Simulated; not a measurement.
# S2Sr2Co2, r2SCAN +U: a self-consistent calculation at fixed positions

Program: an electronic-structure code (development build), plane waves with its own PAW datasets. The cell is a known structure type with other elements put in, then strained and with its atoms displaced. It was generated, and needn't be a real material.

## Input

Lengths are in Å, energies in eV and positions fractional. Keys for the starting density, mixing and convergence are left out.

```yaml
crystal:
  lattice:
    - [4.127949, -0.108976, -0.007912]
    - [-0.108976, 4.344725, -0.02338]
    - [-0.012968, -0.038318, 6.555076]
  atoms:
    - { symbol: S, position: [0.008227, 0.541306, 0.815636] }
    - { symbol: S, position: [0.518704, 0.007439, 0.203711] }
    - { symbol: Sr, position: [0.001372, 0.507393, 0.30964] }
    - { symbol: Sr, position: [0.524154, 0.022207, 0.682611] }
    - { symbol: Co, position: [0.996078, 0.001515, 0.992796], spin: 3.0 }
    - { symbol: Co, position: [0.499042, 0.475445, 0.976929], spin: 3.0 }
kpoints:
  mp_grid: { grid: [5, 4, 3], shift: [0.0, 0.5, 0.5] }
magnetization:
  spin_polarized: true
scf:
  occupations: { method: fermi_dirac }
hamiltonian:
  pseudopotentials: { kind: paw }
  xc: r2scan
  hubbard:
    projectors: all-electron-ortho-atomic
    sites: [{ species: Co, l: d, u_eff: 2.81 }]
basis:
  ecutwfc: 500
```

## Result

- Free energy: -19186.1898 eV per cell, -3197.6983 eV per atom (its zero depends on the PAW datasets)
- Energy extrapolated to zero smearing: -19186.1496 eV per cell
- Valence electrons: 66
- k-points at the start of the run: 30
- Spin: collinear
- Total spin moment of the cell: about 2.3 μB

Electrons near each atom are the smooth valence density's integral over a sphere (radii in Å: S 1.32, Sr 1.40, Co 1.39). The spheres may overlap, only waves up to 11 Å⁻¹ are summed, and the values aren't ionic charges. The spin moments are the program's own, from other spheres that don't overlap.

| Atom | Electrons | Spin moment, μB |
|---|---|---|
| S 1 | 5.54 | -0.01 |
| S 2 | 5.44 | -0.01 |
| Sr 3 | 8.15 | -0.12 |
| Sr 4 | 8.20 | -0.14 |
| Co 5 | 16.62 | 1.70 |
| Co 6 | 16.63 | 1.68 |

Long-wave Fourier components of the smooth valence density, as its integral over the cell times exp(-iG·r), in electrons:

| h k l | d, Å | Re | Im |
|---|---|---|---|
| 0 0 1 | 6.555 | 28.6 | 2.64 |
| 0 1 0 | 4.340 | 0.30 | -2.15 |
| 1 0 0 | 4.124 | 0.04 | 1.44 |
| 0 1 -1 | 3.638 | -0.61 | -4.36 |
| 0 1 1 | 3.600 | 0.03 | 0.95 |
| 1 0 -1 | 3.497 | 1.02 | 5.14 |
| 1 0 1 | 3.484 | 0.48 | -5.22 |
| 0 0 2 | 3.277 | 13.9 | 5.17 |
| 1 -1 0 | 3.070 | 10.5 | -1.95 |
| 1 1 0 | 2.916 | 11.2 | 4.92 |
| 1 -1 1 | 2.785 | 26.4 | 1.06 |
| 1 -1 -1 | 2.775 | 25.0 | -4.01 |
| 1 1 -1 | 2.675 | 26.5 | -0.74 |
| 1 1 1 | 2.653 | 23.6 | 4.46 |

This state isn't known to be the ground state.
